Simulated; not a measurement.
# BaDy2CoO5, a composed functional: a self-consistent calculation at fixed positions

Program: an electronic-structure code (development build), plane waves with its own PAW datasets. The cell is a slab in vacuum. It was generated, and needn't be a real material.

## Input

Lengths are in Å, energies in eV and positions fractional. Keys for the starting density, mixing and convergence are left out.

```yaml
crystal:
  lattice:
    - [3.711477, 0.0, 0.0]
    - [-2.164978, 6.227078, 0.0]
    - [0.0, 0.0, 21.77221417]
  atoms:
    - { symbol: Ba, position: [0.009768, 0.022792, 0.39040586] }
    - { symbol: Dy, position: [0.900701, 0.904683, 0.56949496] }
    - { symbol: Dy, position: [0.250073, 0.547004, 0.46903806] }
    - { symbol: Co, position: [0.553054, 0.210302, 0.51224619] }
    - { symbol: O, position: [0.08149, 0.213208, 0.51571496] }
    - { symbol: O, position: [0.665736, 0.373025, 0.41957066] }
    - { symbol: O, position: [0.734453, 0.572051, 0.54266471] }
    - { symbol: O, position: [0.494837, 0.083813, 0.60959414] }
    - { symbol: O, position: [0.411024, 0.871239, 0.4946493] }
kpoints:
  mp_grid: { grid: [5, 3, 1], shift: [0.0, 0.0, 0.0] }
magnetization:
  spin_polarized: false
scf:
  occupations: { method: fermi_dirac, width: 0.0201 }
hamiltonian:
  pseudopotentials: { kind: paw }
  xc: { exchange: r2scan, correlation: pbe }
efield:
  axis: 3
  dipole_correction: true
basis:
  ecutwfc: 500
```

## Result

- Free energy: -35167.5012 eV per cell, -3907.5001 eV per atom (its zero depends on the PAW datasets)
- Energy extrapolated to zero smearing: -35167.4768 eV per cell
- Valence electrons: 97
- k-points at the start of the run: 8
- Spin: not polarised

Electrons near each atom are the smooth valence density's integral over a sphere (radii in Å: Ba 1.40, Dy 1.40, Co 1.39, O 0.95). The spheres may overlap, only waves up to 11 Å⁻¹ are summed, and the values aren't ionic charges.

| Atom | Electrons |
|---|---|
| Ba 1 | 7.32 |
| Dy 2 | 17.87 |
| Dy 3 | 17.95 |
| Co 4 | 17.06 |
| O 5 | 5.85 |
| O 6 | 5.61 |
| O 7 | 5.65 |
| O 8 | 5.55 |
| O 9 | 5.71 |

Long-wave Fourier components of the smooth valence density, as the integral over the cell of the density times exp(-iG·r), in electrons:

| h k l | d, Å | Re | Im |
|---|---|---|---|
| 0 0 1 | 21.772 | -89.2 | 2.63 |
| 0 0 2 | 10.886 | 69.0 | -5.77 |
| 0 0 3 | 7.257 | -44.4 | 8.71 |
| 0 1 0 | 6.227 | 9.66 | -7.39 |
| 0 1 1 | 5.987 | -9.04 | 15.7 |
| 0 1 -1 | 5.987 | -3.91 | -1.81 |
| 0 0 4 | 5.443 | 23.0 | -10.1 |
| 0 1 2 | 5.405 | 3.17 | -22.3 |
| 0 1 -2 | 5.405 | -5.75 | 10.2 |
| 0 1 3 | 4.726 | 4.48 | 26.5 |
| 0 1 -3 | 4.726 | 14.4 | -15.6 |
| 0 0 5 | 4.354 | -9.41 | 9.08 |
| 0 1 4 | 4.098 | -10.4 | -28.3 |
| 0 1 -4 | 4.098 | -17.6 | 16.0 |

This state isn't known to be the ground state. Spin polarisation was switched off, and a magnetic state may lie much lower.
